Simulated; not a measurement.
# TmGa3, r2SCAN: a self-consistent calculation at fixed positions

Program: an electronic-structure code (development build), plane waves with its own PAW datasets. The cell matches entry 4001870 of the Crystallography Open Database, at 0.971 times its volume per atom.

## Input

Lengths are in Å, energies in eV and positions fractional. Keys for the starting density, mixing and convergence are left out.

```yaml
crystal:
  lattice:
    - [4.16184311, 0.0, 0.0]
    - [0.0, 4.16184311, 0.0]
    - [0.0, 0.0, 4.16184311]
  atoms:
    - { symbol: Tm, position: [0.0, 0.0, 0.0] }
    - { symbol: Ga, position: [0.0, 0.5, 0.5] }
    - { symbol: Ga, position: [0.5, 0.0, 0.5] }
    - { symbol: Ga, position: [0.5, 0.5, 0.0] }
kpoints:
  mp_grid: { grid: [4, 4, 4], shift: [0.5, 0.5, 0.5] }
magnetization:
  spin_polarized: false
scf:
  occupations: { method: cold, width: 0.2548 }
hamiltonian:
  pseudopotentials: { kind: paw }
  xc: r2scan
basis:
  ecutwfc: 500
```

## Result

- Free energy: -24294.5432 eV per cell, -6073.6358 eV per atom (its zero depends on the PAW datasets)
- Energy extrapolated to zero smearing: -24294.5650 eV per cell
- Valence electrons: 62
- k-points at the start of the run: 32 (the crystal's symmetry wasn't imposed)
- Spin: not polarised

Electrons near each atom are the smooth valence density's integral over a sphere (radii in Å: Tm 1.40, Ga 1.40). The spheres may overlap, only waves up to 11 Å⁻¹ are summed, and the values aren't ionic charges.

| Atom | Electrons |
|---|---|
| Tm 1 | 21.08 |
| Ga 2 | 12.05 |
| Ga 3 | 12.05 |
| Ga 4 | 12.05 |

Long-wave Fourier components of the smooth valence density, as its integral over the cell times exp(-iG·r), in electrons:

| h k l | d, Å | Re | Im |
|---|---|---|---|
| 0 0 1 | 4.162 | 7.95 | 0.00 |
| 0 1 0 | 4.162 | 7.95 | 0.00 |
| 1 0 0 | 4.162 | 7.95 | 0.00 |
| 0 1 1 | 2.943 | 6.53 | 0.00 |
| 0 1 -1 | 2.943 | 6.54 | 0.00 |
| 1 0 1 | 2.943 | 6.53 | 0.00 |
| 1 0 -1 | 2.943 | 6.54 | 0.00 |
| 1 1 0 | 2.943 | 6.54 | 0.00 |
| 1 -1 0 | 2.943 | 6.53 | 0.00 |
| 1 1 1 | 2.403 | 37.3 | 0.00 |
| 1 1 -1 | 2.403 | 37.3 | 0.00 |
| 1 -1 1 | 2.403 | 37.3 | 0.00 |
| 1 -1 -1 | 2.403 | 37.3 | 0.00 |
| 0 0 2 | 2.081 | 33.4 | 0.00 |

A later search on this cell and these settings reached a state 5.3 meV per atom lower, so the state above isn't the ground state.
